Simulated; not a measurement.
# SnAs, PBE: a self-consistent calculation at fixed positions

Program: an electronic-structure code (development build), plane waves with its own PAW datasets. The cell is a known structure type with other elements put in, at an estimated volume. It was generated, and needn't be a real material.

## Input

Lengths are in Å, energies in eV and positions fractional. Keys for the starting density, mixing and convergence are left out.

```yaml
crystal:
  lattice:
    - [0.0, 3.050455, 3.050455]
    - [3.050455, 0.0, 3.050455]
    - [3.050455, 3.050455, 0.0]
  atoms:
    - { symbol: Sn, position: [0.0, 0.0, 0.0] }
    - { symbol: As, position: [0.25, 0.25, 0.25] }
kpoints:
  mp_grid: { grid: [5, 5, 5], shift: [0.0, 0.0, 0.0] }
magnetization:
  spin_polarized: false
scf:
  occupations: { method: fermi_dirac }
  lower_state_search: "off"
hamiltonian:
  pseudopotentials: { kind: paw }
  xc: pbe
basis:
  ecutwfc: 420
```

## Result

- Free energy: -10879.9472 eV per cell, -5439.9736 eV per atom (its zero depends on the PAW datasets)
- Energy extrapolated to zero smearing: -10879.9058 eV per cell
- Valence electrons: 29
- k-points at the start of the run: 10
- Spin: not polarised

Electrons near each atom are the smooth valence density's integral over a sphere (radii in Å: Sn 1.40, As 1.40). The spheres may overlap, only waves up to 11 Å⁻¹ are summed, and the values aren't ionic charges.

| Atom | Electrons |
|---|---|
| Sn 1 | 12.32 |
| As 2 | 14.12 |

Long-wave Fourier components of the smooth valence density, as the integral over the cell of the density times exp(-iG·r), in electrons:

| h k l | d, Å | Re | Im |
|---|---|---|---|
| 0 0 1 | 3.522 | 9.19 | -11.1 |
| 0 1 0 | 3.522 | 9.19 | -11.1 |
| 1 0 0 | 3.522 | 9.19 | -11.1 |
| 1 1 1 | 3.522 | 9.19 | 11.1 |
| 0 1 1 | 3.050 | -1.91 | 0.00 |
| 1 0 1 | 3.050 | -1.91 | 0.00 |
| 1 1 0 | 3.050 | -1.91 | 0.00 |
| 1 2 1 | 2.157 | 13.5 | 0.00 |
| 2 1 1 | 2.157 | 13.5 | 0.00 |
| 0 1 -1 | 2.157 | 13.5 | 0.00 |
| 1 0 -1 | 2.157 | 13.5 | 0.00 |
| 1 1 2 | 2.157 | 13.5 | 0.00 |
| 1 -1 0 | 2.157 | 13.5 | 0.00 |
| 0 1 2 | 1.839 | 4.60 | 6.49 |

This state isn't known to be the ground state.
